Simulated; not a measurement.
# Eu2N2O6, PBE +U: a self-consistent calculation at fixed positions

Program: an electronic-structure code (development build), plane waves with its own PAW datasets. The cell is a known structure type with other elements put in, at an estimated volume. It was generated, and needn't be a real material.

## Input

Lengths are in Å, energies in eV and positions fractional. Keys for the starting density, mixing and convergence are left out.

```yaml
crystal:
  lattice:
    - [2.59074771, 4.48730518, 0.0]
    - [-2.59074771, 4.48730518, 0.0]
    - [0.0, -2.99153315, 6.02034813]
  atoms:
    - { symbol: Eu, position: [0.0, 0.0, 0.0], spin: 7.0 }
    - { symbol: Eu, position: [0.5, 0.5, 0.5], spin: -7.0 }
    - { symbol: "N", position: [0.25, 0.25, 0.75] }
    - { symbol: "N", position: [0.75, 0.75, 0.25] }
    - { symbol: O, position: [0.5015, 0.9985, 0.75] }
    - { symbol: O, position: [0.25, 0.5015, 0.75] }
    - { symbol: O, position: [0.9985, 0.25, 0.75] }
    - { symbol: O, position: [0.4985, 0.0015, 0.25] }
    - { symbol: O, position: [0.75, 0.4985, 0.25] }
    - { symbol: O, position: [0.0015, 0.75, 0.25] }
kpoints:
  mp_grid: { grid: [4, 4, 3], shift: [0.5, 0.5, 0.0] }
magnetization:
  spin_polarized: true
scf:
  occupations: { method: fermi_dirac, width: 0.0376 }
hamiltonian:
  pseudopotentials: { kind: paw }
  xc: pbe
  hubbard:
    projectors: all-electron-ortho-atomic
    sites: [{ species: Eu, l: f, u_eff: 7.13 }]
basis:
  ecutwfc: 420
```

## Result

- Free energy: -21701.5192 eV per cell, -2170.1519 eV per atom (its zero depends on the PAW datasets)
- Energy extrapolated to zero smearing: -21701.5192 eV per cell
- Valence electrons: 80
- k-points at the start of the run: 24 (the crystal's symmetry wasn't imposed)
- Spin: collinear
- Total spin moment of the cell: about 0.0 μB

Electrons near each atom are the smooth valence density's integral over a sphere (radii in Å: Eu 1.40, N 1.02, O 0.95). The spheres may overlap, only waves up to 11 Å⁻¹ are summed, and the values aren't ionic charges. The spin moments are the program's own, from other spheres that don't overlap.

| Atom | Electrons | Spin moment, μB |
|---|---|---|
| Eu 1 | 14.92 | 6.76 |
| Eu 2 | 14.92 | -6.76 |
| N 3 | 6.34 | -0.30 |
| N 4 | 6.34 | 0.30 |
| O 5 | 5.95 | -0.08 |
| O 6 | 5.95 | -0.08 |
| O 7 | 5.95 | -0.08 |
| O 8 | 5.95 | 0.08 |
| O 9 | 5.95 | 0.08 |
| O 10 | 5.95 | 0.08 |

Long-wave Fourier components of the smooth valence density, as its integral over the cell times exp(-iG·r), in electrons:

| h k l | d, Å | Re | Im |
|---|---|---|---|
| 1 1 0 | 4.019 | 6.86 | 0.00 |
| 0 1 -1 | 4.019 | 6.86 | 0.00 |
| 1 0 -1 | 4.019 | 6.86 | 0.00 |
| 0 1 1 | 3.183 | 36.0 | 0.00 |
| 1 0 1 | 3.183 | 36.0 | 0.00 |
| 1 1 -2 | 3.183 | 36.0 | 0.00 |
| 0 0 2 | 3.010 | -12.8 | 0.00 |
| 1 -1 0 | 2.591 | 14.1 | 0.00 |
| 1 2 -1 | 2.591 | 14.1 | 0.00 |
| 2 1 -1 | 2.591 | 14.1 | 0.00 |
| 1 -1 1 | 2.380 | -15.1 | 0.00 |
| 1 -1 -1 | 2.380 | 15.1 | 0.00 |
| 1 2 0 | 2.380 | -15.1 | 0.00 |
| 2 1 0 | 2.380 | 15.1 | 0.00 |

This state isn't known to be the ground state.
